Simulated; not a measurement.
# Mg4Na4Sb4, a composed functional: a self-consistent calculation at fixed positions

Program: an electronic-structure code (development build), plane waves with its own PAW datasets. The cell is a slab in vacuum. It was generated, and needn't be a real material.

## Input

Lengths are in Å, energies in eV and positions fractional. Keys for the starting density, mixing and convergence are left out.

```yaml
crystal:
  lattice:
    - [4.594746, 0.0, 0.0]
    - [-0.025562, -4.519672, 0.0]
    - [0.0, 0.0, 29.94678763]
  atoms:
    - { symbol: Mg, position: [0.020478, 0.025808, 0.374339] }
    - { symbol: Mg, position: [0.004384, 0.062799, 0.61617299] }
    - { symbol: Mg, position: [0.48604, 0.546993, 0.3571417] }
    - { symbol: Mg, position: [0.55758, 0.428674, 0.61511926] }
    - { symbol: Na, position: [0.034463, 0.460804, 0.28383679] }
    - { symbol: Na, position: [0.027648, 0.51834, 0.5225042] }
    - { symbol: Na, position: [0.547704, 0.044631, 0.45179937] }
    - { symbol: Na, position: [0.610837, 0.011229, 0.71616321] }
    - { symbol: Sb, position: [0.018031, 0.511598, 0.42132335] }
    - { symbol: Sb, position: [0.956037, 0.541437, 0.67375851] }
    - { symbol: Sb, position: [0.535738, 0.9413, 0.30892711] }
    - { symbol: Sb, position: [0.467948, 0.99773, 0.57427803] }
kpoints:
  mp_grid: { grid: [4, 4, 1], shift: [0.0, 0.0, 0.0] }
magnetization:
  spin_polarized: false
scf:
  occupations: { method: fermi_dirac }
  lower_state_search: "off"
hamiltonian:
  pseudopotentials: { kind: paw }
  xc: { exchange: { rpbe: 0.81, slater: 0.19 }, correlation: pbe }
efield:
  axis: 3
  dipole_correction: true
  amplitude: 0.076
basis:
  ecutwfc: 420
```

## Result

- Free energy: -39419.2028 eV per cell, -3284.9336 eV per atom (its zero depends on the PAW datasets)
- Energy extrapolated to zero smearing: -39419.1848 eV per cell
- Valence electrons: 136
- k-points at the start of the run: 10
- Spin: not polarised

Electrons near each atom are the smooth valence density's integral over a sphere (radii in Å: Mg 1.40, Na 1.40, Sb 1.40). The spheres may overlap, only waves up to 11 Å⁻¹ are summed, and the values aren't ionic charges.

| Atom | Electrons |
|---|---|
| Mg 1 | 9.04 |
| Mg 2 | 9.18 |
| Mg 3 | 9.20 |
| Mg 4 | 9.32 |
| Na 5 | 8.22 |
| Na 6 | 8.21 |
| Na 7 | 8.22 |
| Na 8 | 8.20 |
| Sb 9 | 13.31 |
| Sb 10 | 13.26 |
| Sb 11 | 13.32 |
| Sb 12 | 13.43 |

Long-wave Fourier components of the smooth valence density, as its integral over the cell times exp(-iG·r), in electrons:

| h k l | d, Å | Re | Im |
|---|---|---|---|
| 0 0 1 | 29.947 | -88.0 | -4.07 |
| 0 0 2 | 14.973 | -2.80 | 0.74 |
| 0 0 3 | 9.982 | 46.9 | 5.93 |
| 0 0 4 | 7.487 | -27.4 | -6.33 |
| 0 0 5 | 5.989 | 0.71 | -0.80 |
| 0 0 6 | 4.991 | -5.87 | 6.97 |
| 1 0 0 | 4.595 | 2.29 | 7.25 |
| 1 0 1 | 4.542 | -11.4 | -0.02 |
| 1 0 -1 | 4.542 | 5.74 | -2.98 |
| 0 1 0 | 4.520 | 0.01 | -1.05 |
| 0 1 1 | 4.469 | 5.64 | 4.60 |
| 0 1 -1 | 4.469 | -4.40 | 0.10 |
| 1 0 2 | 4.393 | 8.48 | -6.77 |
| 1 0 -2 | 4.393 | -2.61 | -8.61 |

This state isn't known to be the ground state.
